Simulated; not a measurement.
# Eu2Os3B5, r2SCAN: a self-consistent calculation at fixed positions

Program: an electronic-structure code (development build), plane waves with its own PAW datasets. The cell matches entry 1511542 of the Crystallography Open Database, at 0.997 times its volume per atom.

## Input

Lengths are in Å, energies in eV and positions fractional. Keys for the starting density, mixing and convergence are left out.

```yaml
crystal:
  lattice:
    - [0.0, 4.067528, 0.0]
    - [0.646318, -2.033764, 5.30754]
    - [6.624346, -2.033764, 0.0]
  atoms:
    - { symbol: Eu, position: [0.0527, 0.4389, 0.2321] }
    - { symbol: Eu, position: [0.3817, 0.5611, 0.7679] }
    - { symbol: Os, position: [0.868, 0.8641, 0.4043] }
    - { symbol: Os, position: [0.5996, 0.1359, 0.5957] }
    - { symbol: B, position: [0.474, 0.065, 0.879] }
    - { symbol: B, position: [0.53, 0.935, 0.121] }
    - { symbol: Os, position: [0.0, 0.0, 0.0] }
    - { symbol: B, position: [0.733, 0.5, 0.5] }
    - { symbol: B, position: [0.358, 0.977, 0.313] }
    - { symbol: B, position: [0.068, 0.023, 0.687] }
kpoints:
  mp_grid: { grid: [5, 4, 3], shift: [0.0, 0.5, 0.5] }
magnetization:
  spin_polarized: false
scf:
  occupations: { method: fermi_dirac }
  lower_state_search: standard
hamiltonian:
  pseudopotentials: { kind: paw }
  xc: r2scan
basis:
  ecutwfc: 500
```

## Result

- Free energy: -52526.5123 eV per cell, -5252.6512 eV per atom (its zero depends on the PAW datasets)
- Energy extrapolated to zero smearing: -52526.3987 eV per cell
- Valence electrons: 97
- k-points at the start of the run: 30
- Spin: not polarised

Electrons near each atom are the smooth valence density's integral over a sphere (radii in Å: Eu 1.40, Os 1.40, B 1.15). The spheres may overlap, only waves up to 11 Å⁻¹ are summed, and the values aren't ionic charges.

| Atom | Electrons |
|---|---|
| Eu 1 | 14.74 |
| Eu 2 | 14.74 |
| Os 3 | 15.41 |
| Os 4 | 15.41 |
| B 5 | 3.43 |
| B 6 | 3.43 |
| Os 7 | 15.22 |
| B 8 | 3.26 |
| B 9 | 3.24 |
| B 10 | 3.24 |

Long-wave Fourier components of the smooth valence density, as its integral over the cell times exp(-iG·r), in electrons:

| h k l | d, Å | Re | Im |
|---|---|---|---|
| 0 0 1 | 6.576 | -6.79 | 0.00 |
| 0 1 0 | 5.308 | 11.8 | 0.00 |
| 0 1 1 | 4.398 | 2.63 | 0.00 |
| 0 1 -1 | 3.906 | -2.69 | 0.00 |
| 1 0 0 | 3.692 | 8.63 | 2.87 |
| 1 -1 -1 | 3.692 | 8.63 | 2.87 |
| 1 0 -1 | 3.608 | 5.10 | 11.2 |
| 1 -1 0 | 3.608 | 5.10 | 11.2 |
| 0 0 2 | 3.288 | -3.59 | 0.00 |
| 0 1 2 | 2.960 | 13.9 | 0.00 |
| 1 0 1 | 2.934 | 12.1 | -32.9 |
| 1 -1 -2 | 2.934 | 12.1 | -32.9 |
| 1 0 -2 | 2.811 | 5.50 | 8.27 |
| 1 -1 1 | 2.811 | 5.50 | 8.27 |

This state isn't known to be the ground state.
